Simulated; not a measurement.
# Yb2ErSn3Rh3, PBE: a self-consistent calculation at fixed positions

Program: an electronic-structure code (development build), plane waves with its own PAW datasets. The cell is a crystal's, with a point defect. It was generated, and needn't be a real material.

## Input

Lengths are in Å, energies in eV and positions fractional. Keys for the starting density, mixing and convergence are left out.

```yaml
crystal:
  lattice:
    - [3.848166, 6.493966, -0.099966]
    - [-3.880442, 6.512601, -0.273522]
    - [0.084461, -0.104938, 3.572699]
  atoms:
    - { symbol: Yb, position: [0.422071, 0.581226, 0.027658] }
    - { symbol: Yb, position: [0.595615, 0.969961, 0.021201] }
    - { symbol: Er, position: [0.002652, 0.40361, 0.944443] }
    - { symbol: Sn, position: [0.735962, 0.252685, 0.557905] }
    - { symbol: Sn, position: [0.274202, 0.012318, 0.495224] }
    - { symbol: Sn, position: [0.994976, 0.740478, 0.497921] }
    - { symbol: Rh, position: [0.343724, 0.32759, 0.500983] }
    - { symbol: Rh, position: [0.661929, 0.656578, 0.518119] }
    - { symbol: Rh, position: [0.964801, 0.010357, 0.006388] }
kpoints:
  mp_grid: { grid: [3, 3, 5], shift: [0.5, 0.0, 0.5] }
magnetization:
  spin_polarized: false
scf:
  occupations: { method: cold, width: 0.0466 }
  lower_state_search: "off"
hamiltonian:
  pseudopotentials: { kind: paw }
  xc: pbe
basis:
  ecutwfc: 420
```

## Result

- Free energy: -76962.1539 eV per cell, -8551.3504 eV per atom (its zero depends on the PAW datasets)
- Energy extrapolated to zero smearing: -76962.1597 eV per cell
- Valence electrons: 163
- k-points at the start of the run: 23
- Spin: not polarised

Electrons near each atom are the smooth valence density's integral over a sphere (radii in Å: Yb 1.40, Er 1.40, Sn 1.40, Rh 1.40). The spheres may overlap, only waves up to 11 Å⁻¹ are summed, and the values aren't ionic charges.

| Atom | Electrons |
|---|---|
| Yb 1 | 22.20 |
| Yb 2 | 22.25 |
| Er 3 | 20.14 |
| Sn 4 | 12.55 |
| Sn 5 | 12.41 |
| Sn 6 | 12.44 |
| Rh 7 | 16.33 |
| Rh 8 | 16.39 |
| Rh 9 | 16.49 |

Long-wave Fourier components of the smooth valence density, as its integral over the cell times exp(-iG·r), in electrons:

| h k l | d, Å | Re | Im |
|---|---|---|---|
| 0 1 0 | 6.646 | -3.01 | 0.70 |
| 1 0 0 | 6.630 | -9.76 | 5.91 |
| 1 1 0 | 6.495 | -4.89 | 0.37 |
| 1 -1 0 | 3.861 | 10.4 | 20.0 |
| 1 2 0 | 3.781 | -2.16 | 11.7 |
| 2 1 0 | 3.772 | 4.55 | -5.18 |
| 0 0 1 | 3.565 | 11.2 | 3.93 |
| 0 2 0 | 3.323 | 22.3 | 1.32 |
| 2 0 0 | 3.315 | 24.0 | 4.72 |
| 2 2 0 | 3.248 | 24.1 | 6.98 |
| 0 1 -1 | 3.236 | -1.74 | 8.74 |
| 1 1 -1 | 3.205 | 0.91 | 2.84 |
| 1 0 1 | 3.153 | -2.12 | 12.0 |
| 1 0 -1 | 3.127 | 6.25 | -4.13 |

This state isn't known to be the ground state.
